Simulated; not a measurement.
# Li15La5Bi10, a composed functional: a self-consistent calculation at fixed positions

Program: an electronic-structure code (development build), plane waves with its own PAW datasets. The cell is a slab in vacuum. It was generated, and needn't be a real material.

## Input

Lengths are in Å, energies in eV and positions fractional. Keys for the starting density, mixing and convergence are left out.

```yaml
crystal:
  lattice:
    - [4.725267, 0.0, 0.0]
    - [0.066096, 7.571535, 0.0]
    - [0.0, 0.0, 36.54155952]
  atoms:
    - { symbol: Li, position: [0.406623, 0.644807, 0.27605392] }
    - { symbol: Li, position: [0.927042, 0.64973, 0.38224873] }
    - { symbol: Li, position: [0.428246, 0.636214, 0.50117174] }
    - { symbol: Li, position: [0.805112, 0.630481, 0.60541054] }
    - { symbol: Li, position: [0.383404, 0.640725, 0.72037382] }
    - { symbol: Li, position: [0.92434, 0.336127, 0.30736132] }
    - { symbol: Li, position: [0.385586, 0.346561, 0.41976397] }
    - { symbol: Li, position: [0.860815, 0.332702, 0.54122035] }
    - { symbol: Li, position: [0.379382, 0.360311, 0.65136128] }
    - { symbol: Li, position: [0.927175, 0.386363, 0.75437128] }
    - { symbol: Li, position: [0.916075, 0.493398, 0.23481568] }
    - { symbol: Li, position: [0.421098, 0.495072, 0.34647578] }
    - { symbol: Li, position: [0.920361, 0.518142, 0.46045381] }
    - { symbol: Li, position: [0.444524, 0.513319, 0.57662288] }
    - { symbol: Li, position: [0.913571, 0.476449, 0.68426109] }
    - { symbol: La, position: [0.980934, 0.982956, 0.23261186] }
    - { symbol: La, position: [0.403797, 0.993645, 0.3451201] }
    - { symbol: La, position: [0.927477, 0.038817, 0.46684813] }
    - { symbol: La, position: [0.442155, 0.997074, 0.57254053] }
    - { symbol: La, position: [0.88109, 0.984332, 0.68578196] }
    - { symbol: Bi, position: [0.415033, 0.245095, 0.2751402] }
    - { symbol: Bi, position: [0.830072, 0.303325, 0.38794989] }
    - { symbol: Bi, position: [0.434155, 0.254367, 0.50084559] }
    - { symbol: Bi, position: [0.935268, 0.285598, 0.61164307] }
    - { symbol: Bi, position: [0.393806, 0.237283, 0.72463925] }
    - { symbol: Bi, position: [0.949388, 0.755559, 0.31847581] }
    - { symbol: Bi, position: [0.413135, 0.749051, 0.42359001] }
    - { symbol: Bi, position: [0.899088, 0.783795, 0.52645014] }
    - { symbol: Bi, position: [0.408205, 0.750705, 0.65445583] }
    - { symbol: Bi, position: [0.920094, 0.753549, 0.76738814] }
kpoints:
  mp_grid: { grid: [4, 3, 1], shift: [0.5, 0.0, 0.0] }
magnetization:
  spin_polarized: false
scf:
  occupations: { method: fermi_dirac }
  lower_state_search: "off"
hamiltonian:
  pseudopotentials: { kind: paw }
  xc: { exchange: r2scan, correlation: pbesol }
efield:
  axis: 3
  dipole_correction: true
basis:
  ecutwfc: 500
```

## Result

- Free energy: -158733.0798 eV per cell, -5291.1027 eV per atom (its zero depends on the PAW datasets)
- Energy extrapolated to zero smearing: -158732.9440 eV per cell
- Valence electrons: 250
- k-points at the start of the run: 6
- Spin: not polarised

Electrons near each atom are the smooth valence density's integral over a sphere (radii in Å: Li 1.40, La 1.40, Bi 1.40). The spheres may overlap, only waves up to 11 Å⁻¹ are summed, and the values aren't ionic charges.

| Atom | Electrons |
|---|---|
| Li 1 | 2.56 |
| Li 2 | 2.90 |
| Li 3 | 2.71 |
| Li 4 | 2.72 |
| Li 5 | 2.70 |
| Li 6 | 2.68 |
| Li 7 | 2.81 |
| Li 8 | 2.80 |
| Li 9 | 2.74 |
| Li 10 | 2.59 |
| Li 11 | 2.30 |
| Li 12 | 2.52 |
| Li 13 | 2.44 |
| Li 14 | 2.47 |
| Li 15 | 2.49 |
| La 16 | 8.07 |
| La 17 | 8.17 |
| La 18 | 8.20 |
| La 19 | 8.11 |
| La 20 | 8.14 |
| Bi 21 | 13.04 |
| Bi 22 | 13.07 |
| Bi 23 | 13.13 |
| Bi 24 | 13.08 |
| Bi 25 | 12.97 |
| Bi 26 | 13.11 |
| Bi 27 | 12.98 |
| Bi 28 | 13.12 |
| Bi 29 | 13.09 |
| Bi 30 | 12.79 |

Long-wave Fourier components of the smooth valence density, as its integral over the cell times exp(-iG·r), in electrons:

| h k l | d, Å | Re | Im |
|---|---|---|---|
| 0 0 1 | 36.542 | -138 | 1.67 |
| 0 0 2 | 18.271 | -26.0 | 2.95 |
| 0 0 3 | 12.181 | 36.1 | -4.68 |
| 0 0 4 | 9.135 | 25.5 | -1.47 |
| 0 1 0 | 7.572 | 12.4 | 0.84 |
| 0 1 1 | 7.414 | -11.8 | -1.45 |
| 0 1 -1 | 7.414 | 1.22 | 6.05 |
| 0 0 5 | 7.308 | -19.4 | 3.68 |
| 0 1 2 | 6.995 | -7.84 | -6.32 |
| 0 1 -2 | 6.995 | 4.56 | 2.54 |
| 0 1 3 | 6.430 | 5.84 | 5.70 |
| 0 1 -3 | 6.430 | -14.9 | -9.42 |
| 0 0 6 | 6.090 | -9.39 | 1.29 |
| 0 1 4 | 5.830 | 15.9 | -3.82 |

This state isn't known to be the ground state.
